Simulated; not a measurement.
# H4Hf2, r2SCAN: a self-consistent calculation at fixed positions

Program: an electronic-structure code (development build), plane waves with its own PAW datasets. The cell is strained, with displaced atoms. It was generated, and needn't be a real material.

## Input

Lengths are in Å, energies in eV and positions fractional. Keys for the starting density, mixing and convergence are left out.

```yaml
crystal:
  lattice:
    - [-0.002301, 3.580372, 4.497211]
    - [1.788904, -1.790351, 2.24782]
    - [1.791979, 1.790739, -2.249964]
  atoms:
    - { symbol: H, position: [0.334843, 0.847508, 0.107997] }
    - { symbol: H, position: [0.872495, 0.421633, 0.643782] }
    - { symbol: H, position: [0.144169, 0.562938, 0.31174] }
    - { symbol: H, position: [0.62415, 0.130329, 0.794588] }
    - { symbol: Hf, position: [0.012931, 0.989997, 0.980195] }
    - { symbol: Hf, position: [0.49083, 0.497175, 0.492084] }
kpoints:
  mp_grid: { grid: [3, 6, 6], shift: [0.5, 0.0, 0.5] }
magnetization:
  spin_polarized: false
scf:
  occupations: { method: fermi_dirac }
  lower_state_search: "off"
hamiltonian:
  pseudopotentials: { kind: paw }
  xc: r2scan
total_charge: -1
basis:
  ecutwfc: 500
```

## Result

- Free energy: -31515.3601 eV per cell, -5252.5600 eV per atom (its zero depends on the PAW datasets)
- Energy extrapolated to zero smearing: -31515.3176 eV per cell
- Valence electrons: 57
- k-points at the start of the run: 54
- Spin: not polarised

Electrons near each atom are the smooth valence density's integral over a sphere (radii in Å: H 0.66, Hf 1.40). The spheres may overlap, only waves up to 11 Å⁻¹ are summed, and the values aren't ionic charges.

| Atom | Electrons |
|---|---|
| H 1 | 0.76 |
| H 2 | 0.72 |
| H 3 | 0.75 |
| H 4 | 0.73 |
| Hf 5 | 24.29 |
| Hf 6 | 24.24 |

Long-wave Fourier components of the smooth valence density, as its integral over the cell times exp(-iG·r), in electrons:

| h k l | d, Å | Re | Im |
|---|---|---|---|
| 1 0 0 | 5.602 | 0.05 | -3.39 |
| 0 0 1 | 3.019 | -0.07 | 1.44 |
| 0 1 0 | 3.016 | -0.40 | 0.81 |
| 1 0 -1 | 2.803 | 33.7 | -3.40 |
| 0 1 -1 | 2.801 | 32.8 | -1.44 |
| 2 0 0 | 2.801 | 32.3 | -0.87 |
| 1 1 0 | 2.800 | 33.0 | 0.99 |
| 1 1 -1 | 2.766 | 0.16 | -2.80 |
| 1 0 1 | 2.532 | 28.4 | 1.69 |
| 1 -1 0 | 2.532 | 28.3 | -1.57 |
| 1 -1 1 | 2.307 | 0.41 | -1.78 |
| 2 1 -1 | 2.249 | 25.2 | -1.72 |
| 2 0 -1 | 2.190 | -0.57 | -4.89 |
| 2 1 0 | 2.188 | -0.33 | -3.48 |

This state isn't known to be the ground state.
